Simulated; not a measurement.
# Cu4Sc2, PBE: a self-consistent calculation at fixed positions

Program: an electronic-structure code (development build), plane waves with its own PAW datasets. The cell is a known structure type with other elements put in, at an estimated volume. It was generated, and needn't be a real material.

## Input

Lengths are in Å, energies in eV and positions fractional. Keys for the starting density, mixing and convergence are left out.

```yaml
crystal:
  lattice:
    - [0.0, 3.839603, 0.0]
    - [6.235372, -1.919801, 0.0]
    - [0.0, 0.0, -3.974523]
  atoms:
    - { symbol: Cu, position: [0.2, 0.4, 0.5] }
    - { symbol: Cu, position: [0.8, 0.6, 0.5] }
    - { symbol: Sc, position: [0.36, 0.72, 0.0] }
    - { symbol: Sc, position: [0.64, 0.28, 0.0] }
    - { symbol: Cu, position: [0.5, 0.0, 0.5] }
    - { symbol: Cu, position: [0.0, 0.0, 0.0] }
kpoints:
  mp_grid: { grid: [5, 3, 5], shift: [0.0, 0.5, 0.5] }
magnetization:
  spin_polarized: false
scf:
  occupations: { method: fermi_dirac }
  lower_state_search: "off"
hamiltonian:
  pseudopotentials: { kind: paw }
  xc: pbe
basis:
  ecutwfc: 420
```

## Result

- Free energy: -30771.9906 eV per cell, -5128.6651 eV per atom (its zero depends on the PAW datasets)
- Energy extrapolated to zero smearing: -30771.9086 eV per cell
- Valence electrons: 98
- k-points at the start of the run: 24
- Spin: not polarised

Electrons near each atom are the smooth valence density's integral over a sphere (radii in Å: Cu 1.40, Sc 1.40). The spheres may overlap, only waves up to 11 Å⁻¹ are summed, and the values aren't ionic charges.

| Atom | Electrons |
|---|---|
| Cu 1 | 18.69 |
| Cu 2 | 18.69 |
| Sc 3 | 9.65 |
| Sc 4 | 9.65 |
| Cu 5 | 18.55 |
| Cu 6 | 18.58 |

Long-wave Fourier components of the smooth valence density, as its integral over the cell times exp(-iG·r), in electrons:

| h k l | d, Å | Re | Im |
|---|---|---|---|
| 0 1 0 | 6.235 | 3.26 | 0.00 |
| 0 0 1 | 3.974 | -16.9 | 0.00 |
| 1 0 0 | 3.670 | 0.40 | 0.00 |
| 1 -1 0 | 3.670 | 0.40 | 0.00 |
| 0 1 1 | 3.352 | 22.1 | 0.00 |
| 0 1 -1 | 3.352 | 22.1 | 0.00 |
| 0 2 0 | 3.118 | 26.8 | 0.00 |
| 1 1 0 | 2.821 | -12.4 | 0.00 |
| 1 -2 0 | 2.821 | -12.4 | 0.00 |
| 1 0 1 | 2.696 | 11.7 | 0.00 |
| 1 0 -1 | 2.696 | 11.7 | 0.00 |
| 1 -1 1 | 2.696 | 11.7 | 0.00 |
| 1 -1 -1 | 2.696 | 11.7 | 0.00 |
| 0 2 1 | 2.453 | -17.8 | 0.00 |

This state isn't known to be the ground state.
